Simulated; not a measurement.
# Zn2Ni2, PBE: a self-consistent calculation at fixed positions

Program: an electronic-structure code (development build), plane waves with its own PAW datasets. The cell matches entry 1538139 of the Crystallography Open Database, at 1.018 times its volume per atom.

## Input

Lengths are in Å, energies in eV and positions fractional. Keys for the starting density, mixing and convergence are left out.

```yaml
crystal:
  lattice:
    - [3.918742, 0.0, 0.0]
    - [0.0, 3.918742, 0.0]
    - [0.0, 0.0, 3.233591]
  atoms:
    - { symbol: Zn, position: [0.0, 0.5, 0.5] }
    - { symbol: Zn, position: [0.5, 0.0, 0.5] }
    - { symbol: Ni, position: [0.5, 0.5, 0.0] }
    - { symbol: Ni, position: [0.0, 0.0, 0.0] }
kpoints:
  mp_grid: { grid: [5, 5, 6], shift: [0.5, 0.5, 0.0] }
magnetization:
  spin_polarized: false
scf:
  occupations: { method: fermi_dirac }
  lower_state_search: "off"
hamiltonian:
  pseudopotentials: { kind: paw }
  xc: pbe
basis:
  ecutwfc: 420
```

## Result

- Free energy: -18318.5078 eV per cell, -4579.6270 eV per atom (its zero depends on the PAW datasets)
- Energy extrapolated to zero smearing: -18318.4834 eV per cell
- Valence electrons: 60
- k-points at the start of the run: 24
- Spin: not polarised

Electrons near each atom are the smooth valence density's integral over a sphere (radii in Å: Zn 1.40, Ni 1.38). The spheres may overlap, only waves up to 11 Å⁻¹ are summed, and the values aren't ionic charges.

| Atom | Electrons |
|---|---|
| Zn 1 | 11.62 |
| Zn 2 | 11.62 |
| Ni 3 | 17.74 |
| Ni 4 | 17.74 |

Long-wave Fourier components of the smooth valence density, as its integral over the cell times exp(-iG·r), in electrons:

| h k l | d, Å | Re | Im |
|---|---|---|---|
| 0 0 1 | 3.234 | 10.7 | 0.00 |
| 1 1 0 | 2.771 | 10.0 | 0.00 |
| 1 -1 0 | 2.771 | 10.0 | 0.00 |
| 1 1 1 | 2.104 | 35.0 | 0.00 |
| 1 1 -1 | 2.104 | 35.0 | 0.00 |
| 1 -1 1 | 2.104 | 35.0 | 0.00 |
| 1 -1 -1 | 2.104 | 35.0 | 0.00 |
| 0 2 0 | 1.959 | 33.1 | 0.00 |
| 2 0 0 | 1.959 | 33.1 | 0.00 |
| 0 2 1 | 1.676 | 6.95 | 0.00 |
| 0 2 -1 | 1.676 | 6.95 | 0.00 |
| 2 0 1 | 1.676 | 6.95 | 0.00 |
| 2 0 -1 | 1.676 | 6.95 | 0.00 |
| 0 0 2 | 1.617 | 27.6 | 0.00 |

This state isn't known to be the ground state.
